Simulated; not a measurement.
# Cs4Ge8, r2SCAN: a self-consistent calculation at fixed positions

Program: an electronic-structure code (development build), plane waves with its own PAW datasets. The cell is a known structure type with other elements put in, then strained and with its atoms displaced. It was generated, and needn't be a real material.

## Input

Lengths are in Å, energies in eV and positions fractional. Keys for the starting density, mixing and convergence are left out.

```yaml
crystal:
  lattice:
    - [0.052579, 6.91612, -0.078387]
    - [6.555944, -3.406885, 0.015567]
    - [-1.178626, 3.538993, -7.970987]
  atoms:
    - { symbol: Cs, position: [0.810668, 0.446727, 0.81767] }
    - { symbol: Cs, position: [0.187542, 0.565305, 0.183626] }
    - { symbol: Ge, position: [0.106137, 0.815869, 0.596071] }
    - { symbol: Ge, position: [0.888354, 0.18881, 0.410546] }
    - { symbol: Ge, position: [0.119989, 0.064886, 0.824768] }
    - { symbol: Ge, position: [0.872481, 0.937639, 0.178829] }
    - { symbol: Ge, position: [0.287033, 0.995126, 0.00058] }
    - { symbol: Ge, position: [0.728266, 0.004636, 0.99375] }
    - { symbol: Cs, position: [0.578775, 0.805011, 0.631727] }
    - { symbol: Cs, position: [0.417242, 0.195332, 0.36956] }
    - { symbol: Ge, position: [0.299411, 0.372854, 0.785256] }
    - { symbol: Ge, position: [0.706664, 0.630187, 0.228122] }
kpoints:
  mp_grid: { grid: [3, 3, 3], shift: [0.0, 0.0, 0.5] }
magnetization:
  spin_polarized: false
scf:
  occupations: { method: fermi_dirac, width: 0.0648 }
  lower_state_search: "off"
hamiltonian:
  pseudopotentials: { kind: paw }
  xc: r2scan
basis:
  ecutwfc: 500
```

## Result

- Free energy: -57159.3587 eV per cell, -4763.2799 eV per atom (its zero depends on the PAW datasets)
- Energy extrapolated to zero smearing: -57159.2791 eV per cell
- Valence electrons: 148
- k-points at the start of the run: 14
- Spin: not polarised

Electrons near each atom are the smooth valence density's integral over a sphere (radii in Å: Cs 1.40, Ge 1.40). The spheres may overlap, only waves up to 11 Å⁻¹ are summed, and the values aren't ionic charges.

| Atom | Electrons |
|---|---|
| Cs 1 | 6.73 |
| Cs 2 | 6.72 |
| Ge 3 | 12.84 |
| Ge 4 | 12.81 |
| Ge 5 | 13.53 |
| Ge 6 | 13.47 |
| Ge 7 | 12.77 |
| Ge 8 | 12.87 |
| Cs 9 | 6.74 |
| Cs 10 | 6.73 |
| Ge 11 | 13.09 |
| Ge 12 | 13.07 |

Long-wave Fourier components of the smooth valence density, as its integral over the cell times exp(-iG·r), in electrons:

| h k l | d, Å | Re | Im |
|---|---|---|---|
| 0 0 1 | 7.934 | 16.6 | 0.61 |
| 0 1 0 | 6.510 | 33.0 | 0.34 |
| 1 -1 1 | 5.836 | 18.7 | 1.23 |
| 1 0 0 | 5.835 | 18.9 | 1.01 |
| 1 0 1 | 5.645 | 27.2 | -0.88 |
| 1 -1 0 | 5.502 | 26.1 | 0.20 |
| 0 1 -1 | 5.440 | 6.80 | -0.75 |
| 0 1 1 | 4.705 | 24.9 | 0.15 |
| 1 -1 2 | 4.172 | -37.7 | 2.74 |
| 1 0 -1 | 4.113 | -36.9 | -1.13 |
| 0 0 2 | 3.967 | -10.2 | 2.55 |
| 1 0 2 | 3.917 | 1.51 | -1.10 |
| 1 -1 -1 | 3.822 | 1.55 | 0.18 |
| 1 1 0 | 3.704 | 6.84 | 0.58 |

This state isn't known to be the ground state.
